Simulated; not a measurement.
# Ge4W4Co4, r2SCAN: a self-consistent calculation at fixed positions

Program: an electronic-structure code (development build), plane waves with its own PAW datasets. The cell is a known structure type with other elements put in, then strained and with its atoms displaced. It was generated, and needn't be a real material.

## Input

Lengths are in Å, energies in eV and positions fractional. Keys for the starting density, mixing and convergence are left out.

```yaml
crystal:
  lattice:
    - [6.466591, 0.099312, -0.018691]
    - [0.055369, 3.425221, -0.061655]
    - [-0.021642, -0.128045, 7.247475]
  atoms:
    - { symbol: Ge, position: [0.760335, 0.247765, 0.625431] }
    - { symbol: Ge, position: [0.740891, 0.744197, 0.125258] }
    - { symbol: Ge, position: [0.27082, 0.253069, 0.869596] }
    - { symbol: Ge, position: [0.23374, 0.765757, 0.371782] }
    - { symbol: W, position: [0.025179, 0.230816, 0.177031] }
    - { symbol: W, position: [0.489865, 0.754458, 0.679757] }
    - { symbol: W, position: [0.521917, 0.26127, 0.317308] }
    - { symbol: W, position: [0.977116, 0.748095, 0.817249] }
    - { symbol: Co, position: [0.148138, 0.246276, 0.55514] }
    - { symbol: Co, position: [0.356946, 0.732854, 0.066034] }
    - { symbol: Co, position: [0.640886, 0.231082, 0.928846] }
    - { symbol: Co, position: [0.861481, 0.748183, 0.440143] }
kpoints:
  mp_grid: { grid: [3, 5, 3], shift: [0.5, 0.5, 0.5] }
magnetization:
  spin_polarized: false
scf:
  occupations: { method: fermi_dirac }
  lower_state_search: "off"
hamiltonian:
  pseudopotentials: { kind: paw }
  xc: r2scan
basis:
  ecutwfc: 500
```

## Result

- Free energy: -79324.2749 eV per cell, -6610.3562 eV per atom (its zero depends on the PAW datasets)
- Energy extrapolated to zero smearing: -79324.0925 eV per cell
- Valence electrons: 180
- k-points at the start of the run: 23
- Spin: not polarised

Electrons near each atom are the smooth valence density's integral over a sphere (radii in Å: Ge 1.40, W 1.40, Co 1.39). The spheres may overlap, only waves up to 11 Å⁻¹ are summed, and the values aren't ionic charges.

| Atom | Electrons |
|---|---|
| Ge 1 | 13.92 |
| Ge 2 | 13.74 |
| Ge 3 | 13.77 |
| Ge 4 | 13.92 |
| W 5 | 12.45 |
| W 6 | 12.49 |
| W 7 | 12.44 |
| W 8 | 12.43 |
| Co 9 | 17.26 |
| Co 10 | 17.22 |
| Co 11 | 17.23 |
| Co 12 | 17.22 |

Long-wave Fourier components of the smooth valence density, as its integral over the cell times exp(-iG·r), in electrons:

| h k l | d, Å | Re | Im |
|---|---|---|---|
| 0 0 1 | 7.244 | -0.81 | 0.25 |
| 1 0 0 | 6.464 | -0.62 | 0.11 |
| 1 0 -1 | 4.835 | -17.2 | 1.75 |
| 1 0 1 | 4.811 | -21.9 | -1.54 |
| 0 0 2 | 3.622 | 14.7 | 0.54 |
| 0 1 0 | 3.422 | 1.47 | 0.04 |
| 2 0 0 | 3.232 | -20.5 | -0.38 |
| 1 0 -2 | 3.167 | -6.10 | -0.61 |
| 1 0 2 | 3.153 | 9.68 | -0.90 |
| 0 1 -1 | 3.138 | -21.3 | -0.33 |
| 1 1 0 | 3.065 | 0.27 | 2.47 |
| 0 1 1 | 3.053 | 20.0 | 1.01 |
| 1 -1 0 | 2.986 | 2.24 | -1.11 |
| 2 0 -1 | 2.957 | -6.93 | 1.65 |

This state isn't known to be the ground state.
